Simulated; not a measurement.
# ThTi2O6, a composed functional: a self-consistent calculation at fixed positions

Program: an electronic-structure code (development build), plane waves with its own PAW datasets. The cell is strained, with displaced atoms. It was generated, and needn't be a real material.

## Input

Lengths are in Å, energies in eV and positions fractional. Keys for the starting density, mixing and convergence are left out.

```yaml
crystal:
  lattice:
    - [-0.021398, 3.729692, -0.048505]
    - [5.033393, -1.892313, 3.0e-06]
    - [-1.533524, 1.951506, -6.194744]
  atoms:
    - { symbol: Th, position: [0.983152, 0.034007, 0.003231] }
    - { symbol: Ti, position: [0.884849, 0.268148, 0.609656] }
    - { symbol: Ti, position: [0.15346, 0.760521, 0.399012] }
    - { symbol: O, position: [0.997069, 0.625273, 0.687827] }
    - { symbol: O, position: [0.986565, 0.358797, 0.344271] }
    - { symbol: O, position: [0.674476, 0.193046, 0.883793] }
    - { symbol: O, position: [0.375068, 0.796543, 0.107507] }
    - { symbol: O, position: [0.256868, 0.14253, 0.613177] }
    - { symbol: O, position: [0.713264, 0.859812, 0.417546] }
kpoints:
  mp_grid: { grid: [5, 4, 3], shift: [0.5, 0.5, 0.0] }
magnetization:
  spin_polarized: false
scf:
  occupations: { method: methfessel_paxton, width: 0.1221 }
  lower_state_search: "off"
hamiltonian:
  pseudopotentials: { kind: paw }
  xc: { exchange: r2scan, correlation: pbe }
basis:
  ecutwfc: 500
```

## Result

- Free energy: -21678.4271 eV per cell, -2408.7141 eV per atom (its zero depends on the PAW datasets)
- Energy extrapolated to zero smearing: -21678.4271 eV per cell
- Valence electrons: 72
- k-points at the start of the run: 30
- Spin: not polarised

Electrons near each atom are the smooth valence density's integral over a sphere (radii in Å: Th 1.40, Ti 1.40, O 0.95). The spheres may overlap, only waves up to 11 Å⁻¹ are summed, and the values aren't ionic charges.

| Atom | Electrons |
|---|---|
| Th 1 | 8.69 |
| Ti 2 | 12.77 |
| Ti 3 | 11.79 |
| O 4 | 5.82 |
| O 5 | 5.83 |
| O 6 | 5.92 |
| O 7 | 5.80 |
| O 8 | 5.87 |
| O 9 | 5.82 |

Long-wave Fourier components of the smooth valence density, as its integral over the cell times exp(-iG·r), in electrons:

| h k l | d, Å | Re | Im |
|---|---|---|---|
| 0 0 1 | 6.176 | -13.3 | 1.98 |
| 0 1 0 | 4.882 | 9.82 | -1.83 |
| 0 1 -1 | 4.360 | -7.99 | 0.07 |
| 1 -1 1 | 3.457 | 10.8 | 1.11 |
| 0 1 1 | 3.456 | 19.1 | -1.55 |
| 1 0 0 | 3.401 | 17.8 | 0.62 |
| 1 0 1 | 3.297 | -17.3 | 4.00 |
| 1 -1 0 | 3.267 | -16.4 | 4.19 |
| 0 0 2 | 3.088 | 7.15 | 0.14 |
| 0 1 -2 | 2.940 | 15.4 | 0.04 |
| 1 -1 2 | 2.816 | 4.62 | 0.97 |
| 1 0 -1 | 2.739 | -5.22 | -1.04 |
| 1 0 2 | 2.582 | -6.20 | 0.47 |
| 1 -1 -1 | 2.530 | -2.61 | 0.64 |

This state isn't known to be the ground state.
